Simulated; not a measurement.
# Ta6Au2, a composed functional: a self-consistent calculation at fixed positions

Program: an electronic-structure code (development build), plane waves with its own PAW datasets. The cell matches entry 1510309 of the Crystallography Open Database, at 1.001 times its volume per atom.

## Input

Lengths are in Å, energies in eV and positions fractional. Keys for the starting density, mixing and convergence are left out.

```yaml
crystal:
  lattice:
    - [5.221665, 0.0, 0.0]
    - [0.0, 5.221665, 0.0]
    - [0.0, 0.0, 5.221665]
  atoms:
    - { symbol: Ta, position: [0.25, 0.0, 0.5] }
    - { symbol: Ta, position: [0.5, 0.75, 0.0] }
    - { symbol: Ta, position: [0.75, 0.0, 0.5] }
    - { symbol: Ta, position: [0.5, 0.25, 0.0] }
    - { symbol: Ta, position: [0.0, 0.5, 0.75] }
    - { symbol: Ta, position: [0.0, 0.5, 0.25] }
    - { symbol: Au, position: [0.0, 0.0, 0.0] }
    - { symbol: Au, position: [0.5, 0.5, 0.5] }
kpoints:
  mp_grid: { grid: [2, 2, 2], shift: [0, 0, 0] }
magnetization:
  spin_polarized: false
scf:
  occupations: { method: fermi_dirac, width: 0.0137 }
hamiltonian:
  pseudopotentials: { kind: paw }
  xc:
    exchange: hjs_pbesol
    correlation: pbesol
    exx: { coeff: 0.19, omega: 0.212 }
basis:
  ecutwfc: 420
```

## Result

The hybrid ran on the mesh above. Its free energy and density were then corrected to a 4×4×4 mesh, by adding the change that a PBEsol run showed between the two meshes.

- Free energy: -85064.2625 eV per cell, -10633.0328 eV per atom (its zero depends on the PAW datasets)
- Valence electrons: 116
- k-points at the start of the run: 4
- Spin: not polarised

Electrons near each atom are the smooth valence density's integral over a sphere (radii in Å: Ta 1.40, Au 1.40). The spheres may overlap, only waves up to 11 Å⁻¹ are summed, and the values aren't ionic charges.

| Atom | Electrons |
|---|---|
| Ta 1 | 11.28 |
| Ta 2 | 11.28 |
| Ta 3 | 11.28 |
| Ta 4 | 11.28 |
| Ta 5 | 11.28 |
| Ta 6 | 11.28 |
| Au 7 | 18.16 |
| Au 8 | 18.16 |

Long-wave Fourier components of the smooth valence density, as its integral over the cell times exp(-iG·r), in electrons:

| h k l | d, Å | Re | Im |
|---|---|---|---|
| 0 1 1 | 3.692 | 11.0 | 0.00 |
| 0 1 -1 | 3.692 | 11.0 | 0.00 |
| 1 0 1 | 3.692 | 11.0 | 0.00 |
| 1 0 -1 | 3.692 | 11.0 | 0.00 |
| 1 1 0 | 3.692 | 11.0 | 0.00 |
| 1 -1 0 | 3.692 | 11.0 | 0.00 |
| 0 0 2 | 2.611 | 31.4 | 0.00 |
| 0 2 0 | 2.611 | 31.4 | 0.00 |
| 2 0 0 | 2.611 | 31.4 | 0.00 |
| 0 1 2 | 2.335 | 18.0 | 0.00 |
| 0 1 -2 | 2.335 | 18.0 | 0.00 |
| 0 2 1 | 2.335 | -18.0 | 0.00 |
| 0 2 -1 | 2.335 | -18.0 | 0.00 |
| 1 0 2 | 2.335 | -18.0 | 0.00 |

This state isn't known to be the ground state.
